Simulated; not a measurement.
# InNDy3GdPb3, PBE: a self-consistent calculation at fixed positions

Program: an electronic-structure code (development build), plane waves with its own PAW datasets. The cell is a stack of two films. It was generated, and needn't be a real material.

## Input

Lengths are in Å, energies in eV and positions fractional. Keys for the starting density, mixing and convergence are left out.

```yaml
crystal:
  lattice:
    - [4.92949, -0.056488, -0.045534]
    - [-0.056488, 4.737202, 0.054682]
    - [-0.096899, 0.116368, 10.106903]
  atoms:
    - { symbol: In, position: [0.110358, 0.475824, 0.355039] }
    - { symbol: "N", position: [0.558938, 0.894275, 0.092632] }
    - { symbol: Dy, position: [0.655889, 0.912026, 0.329652] }
    - { symbol: Dy, position: [0.540003, 0.436667, 0.131435] }
    - { symbol: Dy, position: [0.06791, 0.856691, 0.099961] }
    - { symbol: Gd, position: [0.430543, 0.216702, 0.636167] }
    - { symbol: Pb, position: [0.993352, 0.252252, 0.853077] }
    - { symbol: Pb, position: [0.036065, 0.728944, 0.619377] }
    - { symbol: Pb, position: [0.512982, 0.744928, 0.860073] }
kpoints:
  mp_grid: { grid: [4, 4, 2], shift: [0.0, 0.5, 0.5] }
magnetization:
  spin_polarized: false
scf:
  occupations: { method: fermi_dirac }
hamiltonian:
  pseudopotentials: { kind: paw }
  xc: pbe
basis:
  ecutwfc: 420
```

## Result

- Free energy: -82834.8309 eV per cell, -9203.8701 eV per atom (its zero depends on the PAW datasets)
- Energy extrapolated to zero smearing: -82833.3240 eV per cell
- Valence electrons: 138
- k-points at the start of the run: 16
- Spin: not polarised

Electrons near each atom are the smooth valence density's integral over a sphere (radii in Å: In 1.40, N 1.02, Dy 1.40, Gd 1.40, Pb 1.40). The spheres may overlap, only waves up to 11 Å⁻¹ are summed, and the values aren't ionic charges.

| Atom | Electrons |
|---|---|
| In 1 | 11.55 |
| N 2 | 4.80 |
| Dy 3 | 17.97 |
| Dy 4 | 18.12 |
| Dy 5 | 18.01 |
| Gd 6 | 15.89 |
| Pb 7 | 12.10 |
| Pb 8 | 12.13 |
| Pb 9 | 12.09 |

Long-wave Fourier components of the smooth valence density, as its integral over the cell times exp(-iG·r), in electrons:

| h k l | d, Å | Re | Im |
|---|---|---|---|
| 0 0 1 | 10.104 | 11.2 | -11.9 |
| 0 0 2 | 5.052 | -12.3 | -16.1 |
| 1 0 0 | 4.928 | -8.50 | -1.34 |
| 0 1 0 | 4.735 | 3.18 | 12.8 |
| 1 0 -1 | 4.462 | -13.5 | -1.87 |
| 1 0 1 | 4.397 | 9.12 | 7.03 |
| 0 1 1 | 4.326 | 13.0 | 6.53 |
| 0 1 -1 | 4.251 | -14.2 | 6.54 |
| 1 0 -2 | 3.560 | 20.9 | -12.8 |
| 1 0 2 | 3.495 | -5.53 | 0.51 |
| 0 1 2 | 3.495 | -0.41 | 5.88 |
| 1 -1 0 | 3.454 | 6.48 | -0.72 |
| 0 1 -2 | 3.416 | 0.87 | 2.06 |
| 1 1 0 | 3.376 | -3.82 | 17.8 |

This state isn't known to be the ground state.
